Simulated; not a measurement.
# Sc4La2, PBE0: a self-consistent calculation at fixed positions

Program: an electronic-structure code (development build), plane waves with its own PAW datasets. The cell is a known structure type with other elements put in, at an estimated volume. It was generated, and needn't be a real material.

## Input

Lengths are in Å, energies in eV and positions fractional. Keys for the starting density, mixing and convergence are left out.

```yaml
crystal:
  lattice:
    - [0.0, 4.208195, 4.208195]
    - [4.208195, 0.0, 4.208195]
    - [4.208195, 4.208195, 0.0]
  atoms:
    - { symbol: Sc, position: [0.625, 0.625, 0.625] }
    - { symbol: Sc, position: [0.125, 0.625, 0.625] }
    - { symbol: Sc, position: [0.625, 0.625, 0.125] }
    - { symbol: Sc, position: [0.625, 0.125, 0.625] }
    - { symbol: La, position: [0.0, 0.0, 0.0] }
    - { symbol: La, position: [0.25, 0.25, 0.25] }
kpoints:
  mp_grid: { grid: [2, 2, 2], shift: [0, 0, 0] }
magnetization:
  spin_polarized: false
scf:
  occupations: { method: fermi_dirac }
hamiltonian:
  pseudopotentials: { kind: paw }
  xc: pbe0
basis:
  ecutwfc: 420
```

## Result

The hybrid ran on the mesh above. Its free energy and density were then corrected to a 4×4×4 mesh, by adding the change that a PBE run showed between the two meshes.

- Free energy: -21047.9208 eV per cell, -3507.9868 eV per atom (its zero depends on the PAW datasets)
- Valence electrons: 66
- k-points at the start of the run: 3
- Spin: not polarised

Electrons near each atom are the smooth valence density's integral over a sphere (radii in Å: Sc 1.40, La 1.40). The spheres may overlap, only waves up to 11 Å⁻¹ are summed, and the values aren't ionic charges.

| Atom | Electrons |
|---|---|
| Sc 1 | 9.64 |
| Sc 2 | 9.64 |
| Sc 3 | 9.64 |
| Sc 4 | 9.64 |
| La 5 | 8.33 |
| La 6 | 8.33 |

Long-wave Fourier components of the smooth valence density, as its integral over the cell times exp(-iG·r), in electrons:

| h k l | d, Å | Re | Im |
|---|---|---|---|
| 0 0 1 | 4.859 | -4.99 | 4.99 |
| 0 1 0 | 4.859 | -4.99 | 4.99 |
| 1 0 0 | 4.859 | -4.99 | 4.99 |
| 1 1 1 | 4.859 | -4.99 | -4.99 |
| 0 1 -1 | 2.976 | 8.01 | 0.00 |
| 1 0 -1 | 2.976 | 8.01 | 0.00 |
| 1 1 2 | 2.976 | 8.01 | 0.00 |
| 1 2 1 | 2.976 | 8.01 | 0.00 |
| 1 -1 0 | 2.976 | 8.01 | 0.00 |
| 2 1 1 | 2.976 | 8.01 | 0.00 |
| 0 1 2 | 2.538 | 10.3 | 10.3 |
| 0 2 1 | 2.538 | 10.3 | 10.3 |
| 1 0 2 | 2.538 | 10.3 | 10.3 |
| 1 1 -1 | 2.538 | 10.3 | -10.3 |

This state isn't known to be the ground state.
